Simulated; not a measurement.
# Cl2F4Sr2Bi2, PBE: a self-consistent calculation at fixed positions

Program: an electronic-structure code (development build), plane waves with its own PAW datasets. The cell is a known structure type with other elements put in, at an estimated volume. It was generated, and needn't be a real material.

## Input

Lengths are in Å, energies in eV and positions fractional. Keys for the starting density, mixing and convergence are left out.

```yaml
crystal:
  lattice:
    - [5.66857, 0.0, 0.0]
    - [2.834285, -6.532423, 0.0]
    - [0.0, 0.0, -5.537288]
  atoms:
    - { symbol: Cl, position: [0.7445, 0.511, 0.75] }
    - { symbol: Cl, position: [0.2555, 0.489, 0.25] }
    - { symbol: F, position: [0.247, 0.0, 0.0] }
    - { symbol: F, position: [0.753, 0.0, 0.5] }
    - { symbol: F, position: [0.753, 0.0, 0.0] }
    - { symbol: F, position: [0.247, 0.0, 0.5] }
    - { symbol: Sr, position: [0.405, 0.19, 0.75] }
    - { symbol: Sr, position: [0.595, 0.81, 0.25] }
    - { symbol: Bi, position: [0.0739, 0.8522, 0.75] }
    - { symbol: Bi, position: [0.9261, 0.1478, 0.25] }
kpoints:
  mp_grid: { grid: [4, 3, 3], shift: [0.0, 0.5, 0.0] }
magnetization:
  spin_polarized: false
scf:
  occupations: { method: fermi_dirac }
  lower_state_search: "off"
hamiltonian:
  pseudopotentials: { kind: paw }
  xc: pbe
basis:
  ecutwfc: 420
```

## Result

- Free energy: -37277.8108 eV per cell, -3727.7811 eV per atom (its zero depends on the PAW datasets)
- Energy extrapolated to zero smearing: -37277.7321 eV per cell
- Valence electrons: 92
- k-points at the start of the run: 14
- Spin: not polarised

Electrons near each atom are the smooth valence density's integral over a sphere (radii in Å: Cl 1.28, F 0.96, Sr 1.40, Bi 1.40). The spheres may overlap, only waves up to 11 Å⁻¹ are summed, and the values aren't ionic charges.

| Atom | Electrons |
|---|---|
| Cl 1 | 6.15 |
| Cl 2 | 6.15 |
| F 3 | 6.82 |
| F 4 | 6.82 |
| F 5 | 6.82 |
| F 6 | 6.82 |
| Sr 7 | 8.11 |
| Sr 8 | 8.11 |
| Bi 9 | 12.92 |
| Bi 10 | 12.92 |

Long-wave Fourier components of the smooth valence density, as its integral over the cell times exp(-iG·r), in electrons:

| h k l | d, Å | Re | Im |
|---|---|---|---|
| 0 1 0 | 6.532 | 35.3 | 0.00 |
| 1 0 0 | 5.200 | 9.08 | 0.00 |
| 1 1 0 | 5.200 | 9.08 | 0.00 |
| 0 1 1 | 4.224 | -5.61 | 0.00 |
| 0 1 -1 | 4.224 | 5.61 | 0.00 |
| 1 0 1 | 3.791 | 6.02 | 0.00 |
| 1 0 -1 | 3.791 | -6.02 | 0.00 |
| 1 1 1 | 3.791 | -6.02 | 0.00 |
| 1 1 -1 | 3.791 | 6.02 | 0.00 |
| 1 2 0 | 3.454 | 6.65 | 0.00 |
| 1 -1 0 | 3.454 | 6.65 | 0.00 |
| 0 2 0 | 3.266 | 18.4 | 0.00 |
| 1 2 1 | 2.930 | -30.6 | 0.00 |
| 1 2 -1 | 2.930 | 30.6 | 0.00 |

This state isn't known to be the ground state.
